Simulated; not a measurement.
# Hg4Ge4Al2, a composed functional: a self-consistent calculation at fixed positions

Program: an electronic-structure code (development build), plane waves with its own PAW datasets. The cell is a known structure type with other elements put in, then strained and with its atoms displaced. It was generated, and needn't be a real material.

## Input

Lengths are in Å, energies in eV and positions fractional. Keys for the starting density, mixing and convergence are left out.

```yaml
crystal:
  lattice:
    - [7.109593, -0.072443, -0.066852]
    - [-0.072443, 7.194177, -0.140029]
    - [-0.04087, -0.085606, 4.261574]
  atoms:
    - { symbol: Hg, position: [0.150536, 0.637836, 0.463308] }
    - { symbol: Hg, position: [0.33181, 0.169861, 0.51905] }
    - { symbol: Hg, position: [0.818587, 0.290679, 0.501376] }
    - { symbol: Hg, position: [0.66934, 0.790342, 0.496699] }
    - { symbol: Ge, position: [0.623105, 0.091388, 0.953607] }
    - { symbol: Ge, position: [0.899292, 0.650468, 0.006938] }
    - { symbol: Ge, position: [0.379059, 0.90192, 0.0604] }
    - { symbol: Ge, position: [0.136343, 0.427991, 0.972495] }
    - { symbol: Al, position: [0.990137, 0.003095, 0.932016] }
    - { symbol: Al, position: [0.491218, 0.566513, 0.063488] }
kpoints:
  mp_grid: { grid: [3, 3, 4], shift: [0.0, 0.5, 0.5] }
magnetization:
  spin_polarized: false
scf:
  occupations: { method: fermi_dirac }
  lower_state_search: "off"
hamiltonian:
  pseudopotentials: { kind: paw }
  xc: { exchange: { rpw86: 0.69, pbe: 0.31 }, correlation: lyp }
basis:
  ecutwfc: 420
```

## Result

- Free energy: -73771.8350 eV per cell, -7377.1835 eV per atom (its zero depends on the PAW datasets)
- Energy extrapolated to zero smearing: -73771.7602 eV per cell
- Valence electrons: 142
- k-points at the start of the run: 18
- Spin: not polarised

Electrons near each atom are the smooth valence density's integral over a sphere (radii in Å: Hg 1.40, Ge 1.40, Al 1.40). The spheres may overlap, only waves up to 11 Å⁻¹ are summed, and the values aren't ionic charges.

| Atom | Electrons |
|---|---|
| Hg 1 | 18.76 |
| Hg 2 | 18.60 |
| Hg 3 | 18.57 |
| Hg 4 | 18.66 |
| Ge 5 | 13.05 |
| Ge 6 | 13.05 |
| Ge 7 | 13.09 |
| Ge 8 | 13.07 |
| Al 9 | 1.85 |
| Al 10 | 1.97 |

Long-wave Fourier components of the smooth valence density, as its integral over the cell times exp(-iG·r), in electrons:

| h k l | d, Å | Re | Im |
|---|---|---|---|
| 0 1 0 | 7.189 | -0.65 | 4.04 |
| 1 0 0 | 7.107 | 0.71 | -0.12 |
| 1 -1 0 | 5.108 | -35.8 | 2.70 |
| 1 1 0 | 5.002 | -40.1 | 9.37 |
| 0 0 1 | 4.258 | -15.4 | -1.33 |
| 0 1 -1 | 3.730 | -6.53 | 4.98 |
| 1 0 -1 | 3.685 | 5.08 | -2.91 |
| 1 0 1 | 3.622 | -3.48 | -3.49 |
| 0 1 1 | 3.602 | 12.9 | 7.93 |
| 0 2 0 | 3.594 | -22.3 | -14.3 |
| 2 0 0 | 3.554 | -24.4 | -2.68 |
| 1 1 -1 | 3.311 | -4.54 | 9.26 |
| 1 -1 1 | 3.294 | -12.1 | 3.21 |
| 1 -1 -1 | 3.248 | -9.35 | -4.83 |

This state isn't known to be the ground state.
